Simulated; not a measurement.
# N2Sm4Se3, PBE: a self-consistent calculation at fixed positions

Program: an electronic-structure code (development build), plane waves with its own PAW datasets. The cell is disordered. It was generated, and needn't be a real material.

## Input

Lengths are in Å, energies in eV and positions fractional. Keys for the starting density, mixing and convergence are left out.

```yaml
crystal:
  lattice:
    - [5.327996, 0.787631, -0.621091]
    - [-0.161883, 6.70457, 0.294568]
    - [-0.737276, -1.704703, 6.909889]
  atoms:
    - { symbol: "N", position: [0.113554, 0.844505, 0.778694] }
    - { symbol: "N", position: [0.279613, 0.214121, 0.959446] }
    - { symbol: Sm, position: [0.379437, 0.048711, 0.592281] }
    - { symbol: Sm, position: [0.347373, 0.465707, 0.327703] }
    - { symbol: Se, position: [0.626074, 0.653784, 0.735035] }
    - { symbol: Se, position: [0.119236, 0.494898, 0.747594] }
    - { symbol: Se, position: [0.843707, 0.193643, 0.398633] }
    - { symbol: Sm, position: [0.501303, 0.869434, 0.121006] }
    - { symbol: Sm, position: [0.771829, 0.330918, 0.99988] }
kpoints:
  mp_grid: { grid: [4, 3, 3], shift: [0.5, 0.0, 0.5] }
magnetization:
  spin_polarized: false
scf:
  occupations: { method: fermi_dirac }
  lower_state_search: "off"
hamiltonian:
  pseudopotentials: { kind: paw }
  xc: pbe
basis:
  ecutwfc: 420
```

## Result

- Free energy: -50137.0743 eV per cell, -5570.7860 eV per atom (its zero depends on the PAW datasets)
- Energy extrapolated to zero smearing: -50135.4634 eV per cell
- Valence electrons: 122
- k-points at the start of the run: 18
- Spin: not polarised

Electrons near each atom are the smooth valence density's integral over a sphere (radii in Å: N 1.02, Sm 1.40, Se 1.40). The spheres may overlap, only waves up to 11 Å⁻¹ are summed, and the values aren't ionic charges.

| Atom | Electrons |
|---|---|
| N 1 | 4.34 |
| N 2 | 4.45 |
| Sm 3 | 13.64 |
| Sm 4 | 13.66 |
| Se 5 | 14.95 |
| Se 6 | 14.78 |
| Se 7 | 15.00 |
| Sm 8 | 13.64 |
| Sm 9 | 13.65 |

Long-wave Fourier components of the smooth valence density, as its integral over the cell times exp(-iG·r), in electrons:

| h k l | d, Å | Re | Im |
|---|---|---|---|
| 0 0 1 | 6.832 | -2.23 | 12.3 |
| 0 1 0 | 6.569 | -11.8 | -11.8 |
| 1 0 0 | 5.240 | -16.5 | -1.72 |
| 0 1 -1 | 5.200 | 9.65 | 16.3 |
| 1 0 -1 | 4.714 | -8.25 | 0.21 |
| 0 1 1 | 4.377 | -20.0 | -4.57 |
| 1 1 0 | 4.249 | -4.15 | -16.0 |
| 1 1 -1 | 4.213 | -11.0 | 10.9 |
| 1 -1 0 | 3.959 | -15.1 | 17.4 |
| 1 0 1 | 3.762 | 3.74 | 14.5 |
| 1 -1 -1 | 3.536 | -20.8 | -8.03 |
| 0 0 2 | 3.416 | -11.2 | 1.37 |
| 1 -1 1 | 3.325 | 9.29 | -0.98 |
| 0 2 0 | 3.285 | 4.54 | 0.26 |

This state isn't known to be the ground state.
